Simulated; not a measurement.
# Fe2F4, PBE +U: a self-consistent calculation at fixed positions

Program: an electronic-structure code (development build), plane waves with its own PAW datasets. The cell is a known structure type with other elements put in, at an estimated volume. It was generated, and needn't be a real material.

## Input

Lengths are in Å, energies in eV and positions fractional. Keys for the starting density, mixing and convergence are left out.

```yaml
crystal:
  lattice:
    - [4.89918515, 0.0, 0.0]
    - [0.0, 4.89918515, 0.0]
    - [0.0, 0.0, 3.22048757]
  atoms:
    - { symbol: Fe, position: [0.0, 0.0, 0.0], spin: 4.0 }
    - { symbol: Fe, position: [0.5, 0.5, 0.5], spin: -4.0 }
    - { symbol: F, position: [0.304, 0.304, 0.0] }
    - { symbol: F, position: [0.696, 0.696, 0.0] }
    - { symbol: F, position: [0.804, 0.196, 0.5] }
    - { symbol: F, position: [0.196, 0.804, 0.5] }
kpoints:
  mp_grid: { grid: [4, 4, 6], shift: [0.5, 0.5, 0.5] }
magnetization:
  spin_polarized: true
scf:
  occupations: { method: fermi_dirac, width: 0.0881 }
hamiltonian:
  pseudopotentials: { kind: paw }
  xc: pbe
  hubbard:
    projectors: all-electron-ortho-atomic
    sites: [{ species: Fe, l: d, u_eff: 2.27 }]
basis:
  ecutwfc: 420
```

## Result

- Free energy: -12194.0273 eV per cell, -2032.3379 eV per atom (its zero depends on the PAW datasets)
- Energy extrapolated to zero smearing: -12194.0273 eV per cell
- Valence electrons: 60
- k-points at the start of the run: 18
- Spin: collinear
- Total spin moment of the cell: about 0.0 μB

Electrons near each atom are the smooth valence density's integral over a sphere (radii in Å: Fe 1.40, F 0.96). The spheres may overlap, only waves up to 11 Å⁻¹ are summed, and the values aren't ionic charges. The spin moments are the program's own, from other spheres that don't overlap.

| Atom | Electrons | Spin moment, μB |
|---|---|---|
| Fe 1 | 15.19 | 3.46 |
| Fe 2 | 15.19 | -3.46 |
| F 3 | 6.73 | -0.02 |
| F 4 | 6.73 | -0.02 |
| F 5 | 6.73 | 0.02 |
| F 6 | 6.73 | 0.02 |

Long-wave Fourier components of the smooth valence density, as its integral over the cell times exp(-iG·r), in electrons:

| h k l | d, Å | Re | Im |
|---|---|---|---|
| 1 1 0 | 3.464 | 26.7 | 0.00 |
| 1 -1 0 | 3.464 | 26.7 | 0.00 |
| 0 1 1 | 2.691 | 14.3 | 0.00 |
| 0 1 -1 | 2.691 | 14.3 | 0.00 |
| 1 0 1 | 2.691 | 14.3 | 0.00 |
| 1 0 -1 | 2.691 | 14.3 | 0.00 |
| 0 2 0 | 2.450 | 5.08 | 0.00 |
| 2 0 0 | 2.450 | 5.08 | 0.00 |
| 1 1 1 | 2.359 | -16.5 | 0.00 |
| 1 1 -1 | 2.359 | -16.5 | 0.00 |
| 1 -1 1 | 2.359 | 16.5 | 0.00 |
| 1 -1 -1 | 2.359 | 16.5 | 0.00 |
| 1 2 0 | 2.191 | 10.6 | 0.00 |
| 1 -2 0 | 2.191 | -10.6 | 0.00 |

This state isn't known to be the ground state.
